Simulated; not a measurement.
# Ni4Sb2, RPBE with spin-orbit coupling: a self-consistent calculation at fixed positions

Program: an electronic-structure code (development build), plane waves with its own PAW datasets. The cell is a known structure type with other elements put in, then strained and with its atoms displaced. It was generated, and needn't be a real material.

## Input

Lengths are in Å, energies in eV and positions fractional. Keys for the starting density, mixing and convergence are left out.

```yaml
crystal:
  lattice:
    - [0.000953, 3.638175, 3.582715]
    - [3.742231, 0.026533, 3.557134]
    - [3.891056, 3.761419, -0.122292]
  atoms:
    - { symbol: Ni, position: [0.620365, 0.603766, 0.629461], spin: 2, spin_axis: [0.7188, 0.69485, -0.02259] }
    - { symbol: Ni, position: [0.132259, 0.62781, 0.618708], spin: -2, spin_axis: [0.7188, 0.69485, -0.02259] }
    - { symbol: Ni, position: [0.622044, 0.62315, 0.133047], spin: 2, spin_axis: [0.7188, 0.69485, -0.02259] }
    - { symbol: Ni, position: [0.603543, 0.138054, 0.614489], spin: -2, spin_axis: [0.7188, 0.69485, -0.02259] }
    - { symbol: Sb, position: [0.011933, 0.00032, 9.2e-05] }
    - { symbol: Sb, position: [0.25282, 0.250169, 0.245068] }
kpoints:
  mp_grid: { grid: [4, 4, 4], shift: [0.5, 0.0, 0.5] }
magnetization:
  noncollinear: true
  spin_orbit: true
scf:
  occupations: { method: fermi_dirac }
hamiltonian:
  pseudopotentials: { kind: paw_fr }
  xc: rpbe
basis:
  ecutwfc: 420
```

## Result

- Free energy: -36370.2637 eV per cell, -6061.7106 eV per atom (its zero depends on the PAW datasets)
- Energy extrapolated to zero smearing: -36370.1565 eV per cell
- Valence electrons: 102
- k-points at the start of the run: 64
- Spin: spinor wavefunctions
- Total spin moment of the cell: about (-0.4, -1.6, 0.0) μB

Electrons near each atom are the smooth valence density's integral over a sphere (radii in Å: Ni 1.38, Sb 1.40). The spheres may overlap, only waves up to 11 Å⁻¹ are summed, and the values aren't ionic charges. The spin moments are the program's own, under a smooth weight round each atom that overlaps its neighbours', so an atom can show some of a neighbour's spin and they needn't add up to the total.

| Atom | Electrons | Spin moment (x, y, z), μB |
|---|---|---|
| Ni 1 | 17.43 | -0.11, -0.41, 0.00 |
| Ni 2 | 17.43 | -0.11, -0.42, 0.00 |
| Ni 3 | 17.39 | -0.10, -0.38, 0.01 |
| Ni 4 | 17.45 | -0.11, -0.41, 0.00 |
| Sb 5 | 12.97 | 0.00, -0.01, 0.00 |
| Sb 6 | 12.97 | 0.00, -0.01, 0.00 |

Long-wave Fourier components of the smooth valence density, as its integral over the cell times exp(-iG·r), in electrons:

| h k l | d, Å | Re | Im |
|---|---|---|---|
| 0 0 1 | 4.433 | -11.9 | 9.37 |
| 1 0 0 | 4.243 | -13.4 | 7.38 |
| 1 1 1 | 4.242 | -11.6 | -11.0 |
| 0 1 0 | 4.208 | -13.0 | 8.42 |
| 0 1 1 | 3.812 | 2.75 | -0.27 |
| 1 0 1 | 3.683 | 3.53 | -0.62 |
| 1 1 0 | 3.628 | 2.97 | -0.43 |
| 1 1 2 | 2.702 | 16.0 | 1.84 |
| 1 0 -1 | 2.681 | 16.0 | 0.85 |
| 0 1 -1 | 2.618 | 15.6 | 2.14 |
| 1 -1 0 | 2.598 | 15.7 | -4.28 |
| 1 2 1 | 2.578 | 15.8 | -4.93 |
| 2 1 1 | 2.553 | 15.0 | 0.76 |
| 0 1 2 | 2.338 | 23.1 | 23.5 |

This state isn't known to be the ground state.
